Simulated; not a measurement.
# Li8Ca4, PBE: a self-consistent calculation at fixed positions

Program: an electronic-structure code (development build), plane waves with its own PAW datasets. The cell is strained, with displaced atoms. It was generated, and needn't be a real material.

## Input

Lengths are in Å, energies in eV and positions fractional. Keys for the starting density, mixing and convergence are left out.

```yaml
crystal:
  lattice:
    - [6.230139, 0.035063, -0.002924]
    - [-3.084704, 5.430491, 0.002008]
    - [-0.004768, 0.001028, 10.148749]
  atoms:
    - { symbol: Li, position: [0.184686, 0.353221, 0.242466] }
    - { symbol: Li, position: [0.825085, 0.165437, 0.743811] }
    - { symbol: Li, position: [0.661049, 0.836162, 0.248469] }
    - { symbol: Li, position: [0.831665, 0.654834, 0.748777] }
    - { symbol: Li, position: [0.17439, 0.839653, 0.25585] }
    - { symbol: Li, position: [0.348538, 0.186658, 0.750374] }
    - { symbol: Ca, position: [0.331243, 0.65625, 0.05836] }
    - { symbol: Ca, position: [0.654075, 0.329231, 0.5548] }
    - { symbol: Ca, position: [0.339698, 0.680965, 0.453123] }
    - { symbol: Ca, position: [0.67899, 0.344841, 0.945141] }
    - { symbol: Li, position: [0.004016, 0.014766, 0.007803] }
    - { symbol: Li, position: [0.989893, 0.00689, 0.499611] }
kpoints:
  mp_grid: { grid: [4, 4, 2], shift: [0.0, 0.0, 0.0] }
magnetization:
  spin_polarized: false
scf:
  occupations: { method: fermi_dirac }
  lower_state_search: "off"
hamiltonian:
  pseudopotentials: { kind: paw }
  xc: pbe
basis:
  ecutwfc: 420
```

## Result

- Free energy: -8899.5871 eV per cell, -741.6323 eV per atom (its zero depends on the PAW datasets)
- Energy extrapolated to zero smearing: -8899.4160 eV per cell
- Valence electrons: 64
- k-points at the start of the run: 20
- Spin: not polarised

Electrons near each atom are the smooth valence density's integral over a sphere (radii in Å: Li 1.40, Ca 1.40). The spheres may overlap, only waves up to 11 Å⁻¹ are summed, and the values aren't ionic charges.

| Atom | Electrons |
|---|---|
| Li 1 | 2.62 |
| Li 2 | 2.61 |
| Li 3 | 2.60 |
| Li 4 | 2.61 |
| Li 5 | 2.59 |
| Li 6 | 2.61 |
| Ca 7 | 8.44 |
| Ca 8 | 8.44 |
| Ca 9 | 8.41 |
| Ca 10 | 8.42 |
| Li 11 | 2.48 |
| Li 12 | 2.49 |

Long-wave Fourier components of the smooth valence density, as its integral over the cell times exp(-iG·r), in electrons:

| h k l | d, Å | Re | Im |
|---|---|---|---|
| 0 0 1 | 10.149 | -0.29 | 0.11 |
| 0 1 0 | 5.448 | -9.24 | -0.22 |
| 1 0 0 | 5.434 | -9.49 | 0.14 |
| 1 -1 0 | 5.382 | -8.48 | 0.24 |
| 0 0 2 | 5.074 | 14.1 | -1.42 |
| 0 1 1 | 4.800 | 11.3 | -1.15 |
| 0 1 -1 | 4.800 | -14.5 | 0.07 |
| 1 0 -1 | 4.792 | 14.3 | 0.27 |
| 1 0 1 | 4.789 | -11.7 | 0.10 |
| 1 -1 -1 | 4.757 | -12.3 | 0.60 |
| 1 -1 1 | 4.753 | 13.4 | 0.29 |
| 0 1 2 | 3.713 | -7.62 | 0.64 |
| 0 1 -2 | 3.713 | -7.10 | -0.30 |
| 1 0 -2 | 3.710 | -6.37 | -0.50 |

This state isn't known to be the ground state.
